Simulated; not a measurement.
# C8Nb3NiHo, PBE: a self-consistent calculation at fixed positions

Program: an electronic-structure code (development build), plane waves with its own PAW datasets. The cell is a stack of two films. It was generated, and needn't be a real material.

## Input

Lengths are in Å, energies in eV and positions fractional. Keys for the starting density, mixing and convergence are left out.

```yaml
crystal:
  lattice:
    - [3.44335, 0.044491, 0.00749]
    - [1.272532, -3.977992, 0.03006]
    - [0.02188, -0.067379, 10.291255]
  atoms:
    - { symbol: C, position: [0.588335, 0.709466, 0.114187] }
    - { symbol: C, position: [0.327775, 0.220953, 0.313668] }
    - { symbol: C, position: [0.077656, 0.732361, 0.505061] }
    - { symbol: C, position: [0.754662, 0.379889, 0.16142] }
    - { symbol: C, position: [0.49656, 0.887945, 0.359631] }
    - { symbol: C, position: [0.247038, 0.405305, 0.554051] }
    - { symbol: Nb, position: [0.298007, 0.27827, 0.041151] }
    - { symbol: Nb, position: [0.040829, 0.796326, 0.232853] }
    - { symbol: Nb, position: [0.780236, 0.30834, 0.433358] }
    - { symbol: Ni, position: [0.189857, 0.038747, 0.731226] }
    - { symbol: Ho, position: [0.573823, 0.468171, 0.769335] }
    - { symbol: C, position: [0.973283, 0.793519, 0.879453] }
    - { symbol: C, position: [0.701216, 0.954083, 0.782507] }
kpoints:
  mp_grid: { grid: [6, 5, 2], shift: [0.5, 0.5, 0.5] }
magnetization:
  spin_polarized: false
scf:
  occupations: { method: fermi_dirac }
  lower_state_search: "off"
hamiltonian:
  pseudopotentials: { kind: paw }
  xc: pbe
basis:
  ecutwfc: 420
```

## Result

- Free energy: -32808.6081 eV per cell, -2523.7391 eV per atom (its zero depends on the PAW datasets)
- Energy extrapolated to zero smearing: -32808.2472 eV per cell
- Valence electrons: 110
- k-points at the start of the run: 30
- Spin: not polarised

Electrons near each atom are the smooth valence density's integral over a sphere (radii in Å: C 1.06, Nb 1.40, Ni 1.38, Ho 1.40). The spheres may overlap, only waves up to 11 Å⁻¹ are summed, and the values aren't ionic charges.

| Atom | Electrons |
|---|---|
| C 1 | 4.23 |
| C 2 | 4.23 |
| C 3 | 3.89 |
| C 4 | 4.24 |
| C 5 | 4.18 |
| C 6 | 4.19 |
| Nb 7 | 11.39 |
| Nb 8 | 11.80 |
| Nb 9 | 11.72 |
| Ni 10 | 18.72 |
| Ho 11 | 19.71 |
| C 12 | 4.01 |
| C 13 | 4.60 |

Long-wave Fourier components of the smooth valence density, as its integral over the cell times exp(-iG·r), in electrons:

| h k l | d, Å | Re | Im |
|---|---|---|---|
| 0 0 1 | 10.290 | -0.56 | 12.7 |
| 0 0 2 | 5.145 | -28.2 | 2.48 |
| 0 1 0 | 3.994 | -2.30 | -10.5 |
| 0 1 1 | 3.740 | 4.50 | 3.02 |
| 0 1 -1 | 3.707 | -7.69 | 1.01 |
| 0 0 3 | 3.430 | -6.29 | -33.3 |
| 1 0 0 | 3.293 | -3.18 | -7.69 |
| 0 1 2 | 3.176 | -8.12 | -9.00 |
| 1 0 1 | 3.137 | 0.35 | -12.6 |
| 1 0 -1 | 3.136 | -9.79 | 5.56 |
| 0 1 -2 | 3.135 | -8.86 | -6.81 |
| 1 1 0 | 3.009 | 13.5 | -8.09 |
| 1 1 1 | 2.896 | 7.69 | 15.4 |
| 1 1 -1 | 2.880 | -20.3 | -7.23 |

This state isn't known to be the ground state.
